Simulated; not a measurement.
# NaO2Cu, a composed functional: a self-consistent calculation at fixed positions

Program: an electronic-structure code (development build), plane waves with its own PAW datasets. The cell is strained, with displaced atoms. It was generated, and needn't be a real material.

## Input

Lengths are in Å, energies in eV and positions fractional. Keys for the starting density, mixing and convergence are left out.

```yaml
crystal:
  lattice:
    - [-0.000459, 2.810181, -4.5e-05]
    - [3.250497, -1.405621, -0.002452]
    - [-0.051188, 1.405185, -5.371538]
  atoms:
    - { symbol: Na, position: [0.452024, 0.460349, 0.487574] }
    - { symbol: O, position: [0.335023, 0.879431, 0.213984] }
    - { symbol: O, position: [0.698565, 0.090042, 0.764449] }
    - { symbol: Cu, position: [0.02095, 0.018327, 0.00058], spin: 1.0 }
kpoints:
  mp_grid: { grid: [4, 3, 2], shift: [0, 0, 0] }
magnetization:
  spin_polarized: true
scf:
  occupations: { method: fermi_dirac }
hamiltonian:
  pseudopotentials: { kind: paw }
  xc: { exchange: pbe, correlation: pbe, exx: { coeff: 0.24 } }
basis:
  ecutwfc: 420
```

## Result

The hybrid ran on the mesh above. Its free energy and density were then corrected to a 7×6×4 mesh, by adding the change that a PBE run showed between the two meshes.

- Free energy: -9244.0556 eV per cell, -2311.0139 eV per atom (its zero depends on the PAW datasets)
- Valence electrons: 40
- k-points at the start of the run: 14
- Spin: collinear, with every site's spin moment under 0.01 μB

Electrons near each atom are the smooth valence density's integral over a sphere (radii in Å: Na 1.40, O 0.95, Cu 1.40). The spheres may overlap, only waves up to 11 Å⁻¹ are summed, and the values aren't ionic charges.

| Atom | Electrons |
|---|---|
| Na 1 | 8.41 |
| O 2 | 5.64 |
| O 3 | 5.62 |
| Cu 4 | 19.35 |

Long-wave Fourier components of the smooth valence density, as its integral over the cell times exp(-iG·r), in electrons:

| h k l | d, Å | Re | Im |
|---|---|---|---|
| 0 0 1 | 5.372 | 10.9 | -0.54 |
| 0 1 0 | 3.250 | 15.5 | -2.68 |
| 0 1 -1 | 2.792 | 16.1 | -0.53 |
| 0 1 1 | 2.770 | 25.9 | 1.43 |
| 0 0 2 | 2.686 | 12.1 | -0.18 |
| 1 -1 1 | 2.510 | 2.42 | -0.43 |
| 1 0 0 | 2.510 | 3.94 | -3.24 |
| 1 -1 0 | 2.506 | 12.5 | 1.50 |
| 1 0 1 | 2.506 | 11.2 | 0.81 |
| 1 -1 2 | 2.097 | 21.7 | 0.57 |
| 1 0 -1 | 2.096 | 22.4 | -1.22 |
| 1 -1 -1 | 2.090 | 8.19 | -0.55 |
| 1 0 2 | 2.089 | 7.42 | -4.06 |
| 0 1 -2 | 2.079 | 0.26 | -1.54 |

This state isn't known to be the ground state.
